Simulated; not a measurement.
# Ta4Ni2, PBE: a self-consistent calculation at fixed positions

Program: an electronic-structure code (development build), plane waves with its own PAW datasets. The cell is strained, with displaced atoms. It was generated, and needn't be a real material.

## Input

Lengths are in Å, energies in eV and positions fractional. Keys for the starting density, mixing and convergence are left out.

```yaml
crystal:
  lattice:
    - [-0.011321, -0.059982, 4.763419]
    - [3.040196, -3.041532, 2.412752]
    - [3.094135, 3.08415, -2.427196]
  atoms:
    - { symbol: Ta, position: [0.647665, 0.493581, 0.804541] }
    - { symbol: Ta, position: [0.146319, 0.188023, 0.502104] }
    - { symbol: Ta, position: [0.364453, 0.484768, 0.180566] }
    - { symbol: Ta, position: [0.852377, 0.821013, 0.534216] }
    - { symbol: Ni, position: [0.264856, 0.002611, 0.998869] }
    - { symbol: Ni, position: [0.738003, 0.009685, 0.991494] }
kpoints:
  mp_grid: { grid: [5, 4, 4], shift: [0.0, 0.0, 0.5] }
magnetization:
  spin_polarized: false
scf:
  occupations: { method: fermi_dirac }
  lower_state_search: "off"
hamiltonian:
  pseudopotentials: { kind: paw }
  xc: pbe
basis:
  ecutwfc: 420
```

## Result

- Free energy: -51409.3678 eV per cell, -8568.2280 eV per atom (its zero depends on the PAW datasets)
- Energy extrapolated to zero smearing: -51409.2798 eV per cell
- Valence electrons: 88
- k-points at the start of the run: 40
- Spin: not polarised

Electrons near each atom are the smooth valence density's integral over a sphere (radii in Å: Ta 1.40, Ni 1.38). The spheres may overlap, only waves up to 11 Å⁻¹ are summed, and the values aren't ionic charges.

| Atom | Electrons |
|---|---|
| Ta 1 | 11.47 |
| Ta 2 | 11.46 |
| Ta 3 | 11.45 |
| Ta 4 | 11.44 |
| Ni 5 | 18.49 |
| Ni 6 | 18.53 |

Long-wave Fourier components of the smooth valence density, as its integral over the cell times exp(-iG·r), in electrons:

| h k l | d, Å | Re | Im |
|---|---|---|---|
| 0 0 1 | 4.343 | 20.0 | 3.38 |
| 0 1 0 | 4.283 | 20.3 | -2.66 |
| 1 1 -1 | 3.792 | -0.09 | 1.10 |
| 1 0 -1 | 3.770 | -2.48 | -1.64 |
| 1 1 0 | 3.753 | 0.20 | 0.58 |
| 1 0 0 | 3.700 | -2.94 | 0.47 |
| 0 1 1 | 3.067 | 15.4 | 0.09 |
| 0 1 -1 | 3.032 | 18.4 | -2.34 |
| 1 0 -2 | 2.399 | 12.5 | -0.24 |
| 1 1 -2 | 2.396 | -15.9 | -0.64 |
| 2 1 -1 | 2.381 | -4.89 | 2.42 |
| 1 2 -1 | 2.372 | 13.7 | 0.87 |
| 1 2 0 | 2.370 | -15.7 | 0.04 |
| 1 1 1 | 2.367 | 10.6 | 0.22 |

This state isn't known to be the ground state.
